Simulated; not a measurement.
# Fe2C2O6, PBE: a self-consistent calculation at fixed positions

Program: an electronic-structure code (development build), plane waves with its own PAW datasets. The cell is strained, with displaced atoms. It was generated, and needn't be a real material.

## Input

Lengths are in Å, energies in eV and positions fractional. Keys for the starting density, mixing and convergence are left out.

```yaml
crystal:
  lattice:
    - [4.342066, -0.058769, 0.112947]
    - [-2.221929, 3.679843, -0.139687]
    - [0.142477, -2.525978, 4.35445]
  atoms:
    - { symbol: Fe, position: [0.974692, 0.960233, 0.981798] }
    - { symbol: Fe, position: [0.485273, 0.004679, 0.485602] }
    - { symbol: C, position: [0.249937, 0.478563, 0.736166] }
    - { symbol: C, position: [0.742911, 0.511177, 0.239383] }
    - { symbol: O, position: [0.50425, 0.470597, 0.741126] }
    - { symbol: O, position: [0.258708, 0.794862, 0.732886] }
    - { symbol: O, position: [0.981337, 0.196152, 0.735953] }
    - { symbol: O, position: [0.49332, 0.557048, 0.262297] }
    - { symbol: O, position: [0.762141, 0.233535, 0.265272] }
    - { symbol: O, position: [0.029213, 0.752356, 0.205091] }
kpoints:
  mp_grid: { grid: [5, 6, 4], shift: [0.5, 0.0, 0.0] }
magnetization:
  spin_polarized: true
  magnetic_field: -8.47
scf:
  occupations: { method: fermi_dirac }
hamiltonian:
  pseudopotentials: { kind: paw }
  xc: pbe
basis:
  ecutwfc: 420
```

## Result

- Free energy: -12857.0530 eV per cell, -1285.7053 eV per atom (its zero depends on the PAW datasets)
- Energy extrapolated to zero smearing: -12857.0446 eV per cell
- Valence electrons: 76
- k-points at the start of the run: 62
- Spin: collinear, with every site's spin moment under 0.01 μB

Electrons near each atom are the smooth valence density's integral over a sphere (radii in Å: Fe 1.40, C 1.06, O 0.95). The spheres may overlap, only waves up to 11 Å⁻¹ are summed, and the values aren't ionic charges.

| Atom | Electrons |
|---|---|
| Fe 1 | 17.27 |
| Fe 2 | 18.10 |
| C 3 | 7.19 |
| C 4 | 6.79 |
| O 5 | 6.46 |
| O 6 | 6.05 |
| O 7 | 6.28 |
| O 8 | 6.27 |
| O 9 | 6.10 |
| O 10 | 6.27 |

Long-wave Fourier components of the smooth valence density, as its integral over the cell times exp(-iG·r), in electrons:

| h k l | d, Å | Re | Im |
|---|---|---|---|
| 0 0 1 | 4.292 | -0.84 | 0.51 |
| 1 0 0 | 3.563 | -0.18 | 0.43 |
| 1 -1 0 | 3.556 | 0.56 | -2.05 |
| 0 1 -1 | 3.549 | -2.49 | 2.68 |
| 1 -1 1 | 3.352 | 15.1 | 2.90 |
| 1 0 -1 | 3.170 | 13.2 | 0.97 |
| 0 1 0 | 3.116 | 13.3 | 3.27 |
| 0 1 -2 | 2.467 | 25.1 | -1.91 |
| 1 0 1 | 2.450 | 30.2 | 4.38 |
| 1 -1 -1 | 2.372 | 25.9 | -5.02 |
| 1 -1 2 | 2.195 | -1.96 | -2.10 |
| 2 -1 0 | 2.168 | 12.1 | 2.18 |
| 0 0 2 | 2.146 | -4.15 | 0.99 |
| 1 -2 1 | 2.144 | 9.12 | -0.76 |

This state isn't known to be the ground state.
